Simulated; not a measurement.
# Ge4Au4Y4, a composed functional: a self-consistent calculation at fixed positions

Program: an electronic-structure code (development build), plane waves with its own PAW datasets. The cell is a slab in vacuum. It was generated, and needn't be a real material.

## Input

Lengths are in Å, energies in eV and positions fractional. Keys for the starting density, mixing and convergence are left out.

```yaml
crystal:
  lattice:
    - [4.563443, 0.0, 0.0]
    - [0.269775, 7.422125, 0.0]
    - [0.0, 0.0, 23.52598182]
  atoms:
    - { symbol: Ge, position: [0.1844, 0.817193, 0.36533969] }
    - { symbol: Ge, position: [0.665866, 0.798074, 0.52070145] }
    - { symbol: Ge, position: [0.213909, 0.312315, 0.46905898] }
    - { symbol: Ge, position: [0.703318, 0.305867, 0.63163866] }
    - { symbol: Au, position: [0.254807, 0.284217, 0.36130267] }
    - { symbol: Au, position: [0.706712, 0.233224, 0.52314762] }
    - { symbol: Au, position: [0.25143, 0.744874, 0.47465058] }
    - { symbol: Au, position: [0.781298, 0.721364, 0.63869733] }
    - { symbol: "Y", position: [0.657543, 0.045524, 0.41905151] }
    - { symbol: "Y", position: [0.204224, 0.03132, 0.58401745] }
    - { symbol: "Y", position: [0.70557, 0.576999, 0.42956936] }
    - { symbol: "Y", position: [0.290579, 0.52973, 0.57421461] }
kpoints:
  mp_grid: { grid: [4, 3, 1], shift: [0.0, 0.5, 0.0] }
magnetization:
  spin_polarized: false
scf:
  occupations: { method: fermi_dirac, width: 0.0363 }
  lower_state_search: "off"
hamiltonian:
  pseudopotentials: { kind: paw }
  xc: { exchange: r2scan, correlation: pbe }
efield:
  axis: 3
  dipole_correction: true
basis:
  ecutwfc: 500
```

## Result

- Free energy: -85293.8237 eV per cell, -7107.8186 eV per atom (its zero depends on the PAW datasets)
- Energy extrapolated to zero smearing: -85293.8063 eV per cell
- Valence electrons: 176
- k-points at the start of the run: 7
- Spin: not polarised

Electrons near each atom are the smooth valence density's integral over a sphere (radii in Å: Ge 1.40, Au 1.40, Y 1.40). The spheres may overlap, only waves up to 11 Å⁻¹ are summed, and the values aren't ionic charges.

| Atom | Electrons |
|---|---|
| Ge 1 | 12.74 |
| Ge 2 | 13.38 |
| Ge 3 | 13.04 |
| Ge 4 | 12.78 |
| Au 5 | 17.79 |
| Au 6 | 18.02 |
| Au 7 | 18.26 |
| Au 8 | 17.74 |
| Y 9 | 8.83 |
| Y 10 | 8.68 |
| Y 11 | 8.92 |
| Y 12 | 8.83 |

Long-wave Fourier components of the smooth valence density, as its integral over the cell times exp(-iG·r), in electrons:

| h k l | d, Å | Re | Im |
|---|---|---|---|
| 0 0 1 | 23.526 | -146 | -0.90 |
| 0 0 2 | 11.763 | 74.8 | 1.59 |
| 0 0 3 | 7.842 | -7.37 | -2.16 |
| 0 1 0 | 7.422 | -5.15 | 1.94 |
| 0 1 1 | 7.078 | -2.33 | -7.28 |
| 0 1 -1 | 7.078 | 9.52 | 3.56 |
| 0 1 2 | 6.277 | 5.05 | 7.97 |
| 0 1 -2 | 6.277 | -5.45 | -4.38 |
| 0 0 4 | 5.881 | -21.2 | 2.92 |
| 0 1 3 | 5.391 | 0.19 | -3.06 |
| 0 1 -3 | 5.391 | -4.83 | -1.00 |
| 0 0 5 | 4.705 | 7.19 | -4.03 |
| 0 1 4 | 4.610 | -9.17 | -4.48 |
| 0 1 -4 | 4.610 | 13.5 | 9.62 |

This state isn't known to be the ground state.
